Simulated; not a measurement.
# Pb6Sr4, revPBE: a self-consistent calculation at fixed positions

Program: an electronic-structure code (development build), plane waves with its own PAW datasets. The cell is strained, with displaced atoms. It was generated, and needn't be a real material.

## Input

Lengths are in Å, energies in eV and positions fractional. Keys for the starting density, mixing and convergence are left out.

```yaml
crystal:
  lattice:
    - [8.319474, 0.004993, 0.023689]
    - [0.004993, 8.416868, -0.070369]
    - [0.013825, -0.041067, 4.920431]
  atoms:
    - { symbol: Pb, position: [0.377347, 0.867637, 0.519491] }
    - { symbol: Pb, position: [0.124641, 0.372378, 0.541065] }
    - { symbol: Pb, position: [0.611306, 0.139685, 0.490895] }
    - { symbol: Pb, position: [0.872891, 0.614596, 0.486553] }
    - { symbol: Pb, position: [0.981261, 0.995274, 0.502573] }
    - { symbol: Pb, position: [0.490529, 0.47417, 0.505984] }
    - { symbol: Sr, position: [0.177434, 0.688295, 0.983057] }
    - { symbol: Sr, position: [0.315794, 0.174445, 0.00356] }
    - { symbol: Sr, position: [0.818122, 0.318685, 0.001164] }
    - { symbol: Sr, position: [0.668958, 0.83497, 0.028013] }
kpoints:
  mp_grid: { grid: [2, 2, 4], shift: [0.0, 0.0, 0.0] }
magnetization:
  spin_polarized: false
scf:
  occupations: { method: fermi_dirac }
  lower_state_search: "off"
hamiltonian:
  pseudopotentials: { kind: paw }
  xc: revpbe
basis:
  ecutwfc: 420
```

## Result

- Free energy: -85703.8983 eV per cell, -8570.3898 eV per atom (its zero depends on the PAW datasets)
- Energy extrapolated to zero smearing: -85703.8008 eV per cell
- Valence electrons: 124
- k-points at the start of the run: 12
- Spin: not polarised

Electrons near each atom are the smooth valence density's integral over a sphere (radii in Å: Pb 1.40, Sr 1.40). The spheres may overlap, only waves up to 11 Å⁻¹ are summed, and the values aren't ionic charges.

| Atom | Electrons |
|---|---|
| Pb 1 | 12.14 |
| Pb 2 | 12.15 |
| Pb 3 | 12.17 |
| Pb 4 | 12.12 |
| Pb 5 | 11.98 |
| Pb 6 | 12.01 |
| Sr 7 | 8.02 |
| Sr 8 | 8.03 |
| Sr 9 | 8.02 |
| Sr 10 | 8.01 |

Long-wave Fourier components of the smooth valence density, as its integral over the cell times exp(-iG·r), in electrons:

| h k l | d, Å | Re | Im |
|---|---|---|---|
| 0 1 0 | 8.416 | -0.05 | -2.92 |
| 1 0 0 | 8.319 | -1.33 | -0.08 |
| 1 1 0 | 5.920 | -5.33 | 2.76 |
| 1 -1 0 | 5.913 | -7.19 | -1.41 |
| 0 0 1 | 4.920 | -36.5 | 2.45 |
| 0 1 -1 | 4.279 | 0.78 | 3.60 |
| 1 0 1 | 4.245 | 5.97 | 0.80 |
| 1 0 -1 | 4.224 | -4.32 | -2.11 |
| 0 1 1 | 4.217 | 3.31 | 0.06 |
| 0 2 0 | 4.208 | 2.12 | 4.75 |
| 2 0 0 | 4.160 | 5.59 | 2.68 |
| 1 -1 1 | 3.812 | -7.29 | 0.26 |
| 1 1 -1 | 3.798 | -5.32 | -3.30 |
| 1 1 1 | 3.770 | -3.15 | -2.33 |

This state isn't known to be the ground state.
